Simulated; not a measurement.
# Ge2Zn2Na3, r2SCAN: a self-consistent calculation at fixed positions

Program: an electronic-structure code (development build), plane waves with its own PAW datasets. The cell is a crystal's, with a point defect. It was generated, and needn't be a real material.

## Input

Lengths are in Å, energies in eV and positions fractional. Keys for the starting density, mixing and convergence are left out.

```yaml
crystal:
  lattice:
    - [4.783978, 3.906652, 0.089903]
    - [4.619195, -3.702507, 0.100649]
    - [-0.114018, 0.007966, -5.701432]
  atoms:
    - { symbol: Ge, position: [0.786004, 0.234322, 0.723461] }
    - { symbol: Ge, position: [0.213107, 0.755699, 0.220069] }
    - { symbol: Zn, position: [0.527985, 0.507646, 0.981356] }
    - { symbol: Zn, position: [0.527092, 0.447734, 0.527417] }
    - { symbol: Na, position: [0.336757, 0.050421, 0.734552] }
    - { symbol: Na, position: [0.685142, 0.977817, 0.265026] }
    - { symbol: Na, position: [0.037291, 0.300359, 0.282973] }
kpoints:
  mp_grid: { grid: [3, 3, 3], shift: [0.5, 0.5, 0.0] }
magnetization:
  spin_polarized: false
scf:
  occupations: { method: cold, width: 0.0225 }
  lower_state_search: "off"
hamiltonian:
  pseudopotentials: { kind: paw }
  xc: r2scan
basis:
  ecutwfc: 500
```

## Result

- Free energy: -19721.7580 eV per cell, -2817.3940 eV per atom (its zero depends on the PAW datasets)
- Energy extrapolated to zero smearing: -19721.7577 eV per cell
- Valence electrons: 79
- k-points at the start of the run: 14
- Spin: not polarised

Electrons near each atom are the smooth valence density's integral over a sphere (radii in Å: Ge 1.40, Zn 1.40, Na 1.40). The spheres may overlap, only waves up to 11 Å⁻¹ are summed, and the values aren't ionic charges.

| Atom | Electrons |
|---|---|
| Ge 1 | 13.01 |
| Ge 2 | 12.64 |
| Zn 3 | 11.16 |
| Zn 4 | 11.36 |
| Na 5 | 8.19 |
| Na 6 | 8.20 |
| Na 7 | 8.21 |

Long-wave Fourier components of the smooth valence density, as its integral over the cell times exp(-iG·r), in electrons:

| h k l | d, Å | Re | Im |
|---|---|---|---|
| 1 0 0 | 6.039 | -15.1 | 2.39 |
| 0 1 0 | 5.788 | -6.14 | -11.8 |
| 0 0 1 | 5.698 | -2.85 | -4.62 |
| 1 1 0 | 4.695 | 29.5 | -4.76 |
| 1 0 -1 | 4.192 | 10.2 | 7.18 |
| 0 1 -1 | 4.119 | -20.7 | 9.23 |
| 1 0 1 | 4.098 | -11.7 | -14.2 |
| 0 1 1 | 4.005 | 17.3 | 8.96 |
| 1 -1 0 | 3.802 | -7.54 | 1.94 |
| 1 1 -1 | 3.698 | -6.29 | -6.58 |
| 1 1 1 | 3.554 | 9.75 | 2.93 |
| 1 -1 1 | 3.169 | 16.2 | 3.85 |
| 1 -1 -1 | 3.156 | -13.7 | -2.48 |
| 2 0 0 | 3.020 | -3.05 | -7.79 |

This state isn't known to be the ground state.
